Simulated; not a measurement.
# Ca3O6H6, a composed functional: a self-consistent calculation at fixed positions

Program: an electronic-structure code (development build), plane waves with its own PAW datasets. The cell is a slab in vacuum. It was generated, and needn't be a real material.

## Input

Lengths are in Å, energies in eV and positions fractional. Keys for the starting density, mixing and convergence are left out.

```yaml
crystal:
  lattice:
    - [3.794362, 0.0, 0.0]
    - [0.01683, 5.081337, 0.0]
    - [0.0, 0.0, 25.31577684]
  atoms:
    - { symbol: Ca, position: [0.403095, 0.004724, 0.41771351] }
    - { symbol: Ca, position: [0.897791, 0.013867, 0.54240843] }
    - { symbol: Ca, position: [0.387633, 0.008912, 0.664241] }
    - { symbol: O, position: [0.412928, 0.751683, 0.335759] }
    - { symbol: O, position: [0.908549, 0.745905, 0.45935407] }
    - { symbol: O, position: [0.399797, 0.767341, 0.58251649] }
    - { symbol: O, position: [0.914892, 0.255667, 0.37956798] }
    - { symbol: O, position: [0.408497, 0.259014, 0.50101352] }
    - { symbol: O, position: [0.906978, 0.266065, 0.6228109] }
    - { symbol: H, position: [0.413402, 0.550845, 0.33668293] }
    - { symbol: H, position: [0.910052, 0.563272, 0.4606129] }
    - { symbol: H, position: [0.405564, 0.565738, 0.58105697] }
    - { symbol: H, position: [0.908561, 0.45575, 0.37654405] }
    - { symbol: H, position: [0.409558, 0.462166, 0.4992647] }
    - { symbol: H, position: [0.885201, 0.458006, 0.6226669] }
kpoints:
  mp_grid: { grid: [5, 4, 1], shift: [0.0, 0.5, 0.0] }
magnetization:
  spin_polarized: false
scf:
  occupations: { method: fermi_dirac }
  lower_state_search: "off"
hamiltonian:
  pseudopotentials: { kind: paw }
  xc:
    exchange: { pbe: { weight: 1.0, kappa: 1.206, mu: 0.229 } }
    correlation: { pbe: { weight: 1.0, beta: 0.0473 } }
efield:
  axis: 3
  dipole_correction: true
  amplitude: 0.08
basis:
  ecutwfc: 420
```

## Result

- Free energy: -9004.2975 eV per cell, -600.2865 eV per atom (its zero depends on the PAW datasets)
- Energy extrapolated to zero smearing: -9004.1855 eV per cell
- Valence electrons: 72
- k-points at the start of the run: 10
- Spin: not polarised

Electrons near each atom are the smooth valence density's integral over a sphere (radii in Å: Ca 1.40, O 0.95, H 0.66). The spheres may overlap, only waves up to 11 Å⁻¹ are summed, and the values aren't ionic charges.

| Atom | Electrons |
|---|---|
| Ca 1 | 8.38 |
| Ca 2 | 8.42 |
| Ca 3 | 8.32 |
| O 4 | 5.57 |
| O 5 | 5.85 |
| O 6 | 5.77 |
| O 7 | 5.69 |
| O 8 | 5.76 |
| O 9 | 5.81 |
| H 10 | 0.93 |
| H 11 | 1.17 |
| H 12 | 0.91 |
| H 13 | 0.93 |
| H 14 | 0.90 |
| H 15 | 1.03 |

Long-wave Fourier components of the smooth valence density, as its integral over the cell times exp(-iG·r), in electrons:

| h k l | d, Å | Re | Im |
|---|---|---|---|
| 0 0 1 | 25.316 | -56.6 | 1.87 |
| 0 0 2 | 12.658 | 22.3 | -1.52 |
| 0 0 3 | 8.439 | 6.35 | -0.36 |
| 0 0 4 | 6.329 | -14.2 | 1.46 |
| 0 1 0 | 5.081 | 18.3 | -1.10 |
| 0 0 5 | 5.063 | 5.67 | -0.78 |
| 0 1 1 | 4.982 | -10.1 | 6.52 |
| 0 1 -1 | 4.982 | -18.1 | -3.65 |
| 0 1 2 | 4.716 | 1.76 | -5.73 |
| 0 1 -2 | 4.716 | 8.61 | 2.98 |
| 0 1 3 | 4.353 | 0.36 | -1.79 |
| 0 1 -3 | 4.353 | 2.81 | 0.92 |
| 0 0 6 | 4.219 | 4.39 | -0.89 |
| 0 1 4 | 3.962 | 1.91 | 8.19 |

This state isn't known to be the ground state.
